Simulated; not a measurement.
# F18Na3Pb3Os6, r2SCAN: a self-consistent calculation at fixed positions

Program: an electronic-structure code (development build), plane waves with its own PAW datasets. The cell is a slab in vacuum. It was generated, and needn't be a real material.

## Input

Lengths are in Å, energies in eV and positions fractional. Keys for the starting density, mixing and convergence are left out.

```yaml
crystal:
  lattice:
    - [5.897164, 0.0, 0.0]
    - [2.983649, 4.959056, 0.0]
    - [0.0, 0.0, 30.29464283]
  atoms:
    - { symbol: F, position: [0.410572, 0.905795, 0.31226861] }
    - { symbol: F, position: [0.740477, 0.233132, 0.47747949] }
    - { symbol: F, position: [0.054124, 0.612711, 0.63382852] }
    - { symbol: F, position: [0.595627, 0.554923, 0.40726786] }
    - { symbol: F, position: [0.886282, 0.913409, 0.55419891] }
    - { symbol: F, position: [0.278737, 0.172826, 0.71942234] }
    - { symbol: F, position: [0.067653, 0.525863, 0.39752291] }
    - { symbol: F, position: [0.477931, 0.860665, 0.55186909] }
    - { symbol: F, position: [0.814091, 0.195507, 0.71449509] }
    - { symbol: F, position: [0.897309, 0.849915, 0.31141897] }
    - { symbol: F, position: [0.230743, 0.264055, 0.48704799] }
    - { symbol: F, position: [0.604004, 0.468188, 0.63456527] }
    - { symbol: F, position: [0.938709, 0.304549, 0.31315755] }
    - { symbol: F, position: [0.262247, 0.70807, 0.47403242] }
    - { symbol: F, position: [0.589935, 0.037089, 0.62902587] }
    - { symbol: F, position: [0.5625, 0.01783, 0.39080355] }
    - { symbol: F, position: [0.88872, 0.41274, 0.54869213] }
    - { symbol: F, position: [0.322436, 0.683071, 0.71201056] }
    - { symbol: Na, position: [0.745526, 0.70577, 0.35876806] }
    - { symbol: Na, position: [0.126842, 0.022665, 0.51704718] }
    - { symbol: Na, position: [0.405997, 0.407693, 0.67798812] }
    - { symbol: Pb, position: [0.07095, 0.046614, 0.28057766] }
    - { symbol: Pb, position: [0.38301, 0.40722, 0.43274455] }
    - { symbol: Pb, position: [0.719214, 0.702656, 0.59236335] }
    - { symbol: Os, position: [0.399612, 0.348958, 0.31990116] }
    - { symbol: Os, position: [0.746796, 0.71157, 0.47003593] }
    - { symbol: Os, position: [0.087227, 0.049885, 0.64236758] }
    - { symbol: Os, position: [0.082154, 0.992394, 0.39563714] }
    - { symbol: Os, position: [0.464515, 0.365647, 0.54666002] }
    - { symbol: Os, position: [0.765246, 0.683201, 0.70968575] }
kpoints:
  mp_grid: { grid: [4, 4, 1], shift: [0.0, 0.5, 0.0] }
magnetization:
  spin_polarized: false
scf:
  occupations: { method: fermi_dirac }
  lower_state_search: "off"
hamiltonian:
  pseudopotentials: { kind: paw }
  xc: r2scan
efield:
  axis: 3
  dipole_correction: true
basis:
  ecutwfc: 500
```

## Result

- Free energy: -123132.0820 eV per cell, -4104.4027 eV per atom (its zero depends on the PAW datasets)
- Energy extrapolated to zero smearing: -123131.3674 eV per cell
- Valence electrons: 291
- k-points at the start of the run: 8
- Spin: not polarised

Electrons near each atom are the smooth valence density's integral over a sphere (radii in Å: F 0.96, Na 1.40, Pb 1.40, Os 1.40). The spheres may overlap, only waves up to 11 Å⁻¹ are summed, and the values aren't ionic charges.

| Atom | Electrons |
|---|---|
| F 1 | 6.77 |
| F 2 | 6.68 |
| F 3 | 6.68 |
| F 4 | 6.76 |
| F 5 | 6.69 |
| F 6 | 6.57 |
| F 7 | 6.79 |
| F 8 | 6.94 |
| F 9 | 6.57 |
| F 10 | 6.73 |
| F 11 | 6.71 |
| F 12 | 6.70 |
| F 13 | 7.09 |
| F 14 | 6.79 |
| F 15 | 6.73 |
| F 16 | 6.71 |
| F 17 | 6.77 |
| F 18 | 6.66 |
| Na 19 | 9.22 |
| Na 20 | 8.92 |
| Na 21 | 9.52 |
| Pb 22 | 13.41 |
| Pb 23 | 12.45 |
| Pb 24 | 12.87 |
| Os 25 | 14.18 |
| Os 26 | 14.12 |
| Os 27 | 13.98 |
| Os 28 | 14.19 |
| Os 29 | 14.12 |
| Os 30 | 13.87 |

Long-wave Fourier components of the smooth valence density, as its integral over the cell times exp(-iG·r), in electrons:

| h k l | d, Å | Re | Im |
|---|---|---|---|
| 0 0 1 | 30.295 | -194 | 3.81 |
| 0 0 2 | 15.147 | 14.8 | 1.88 |
| 0 0 3 | 10.098 | 59.5 | -8.75 |
| 0 0 4 | 7.574 | -7.79 | 4.43 |
| 0 0 5 | 6.059 | -41.0 | 4.94 |
| 1 1 0 | 5.085 | 1.03 | -5.05 |
| 1 0 0 | 5.053 | -3.80 | 4.75 |
| 0 0 6 | 5.049 | 12.9 | -4.30 |
| 1 1 1 | 5.014 | 3.68 | -3.45 |
| 1 1 -1 | 5.014 | -1.75 | 2.50 |
| 1 0 1 | 4.984 | -5.20 | -15.8 |
| 1 0 -1 | 4.984 | 20.6 | 3.13 |
| 0 1 0 | 4.959 | -0.58 | 2.97 |
| 0 1 1 | 4.894 | -0.16 | -17.7 |

This state isn't known to be the ground state.
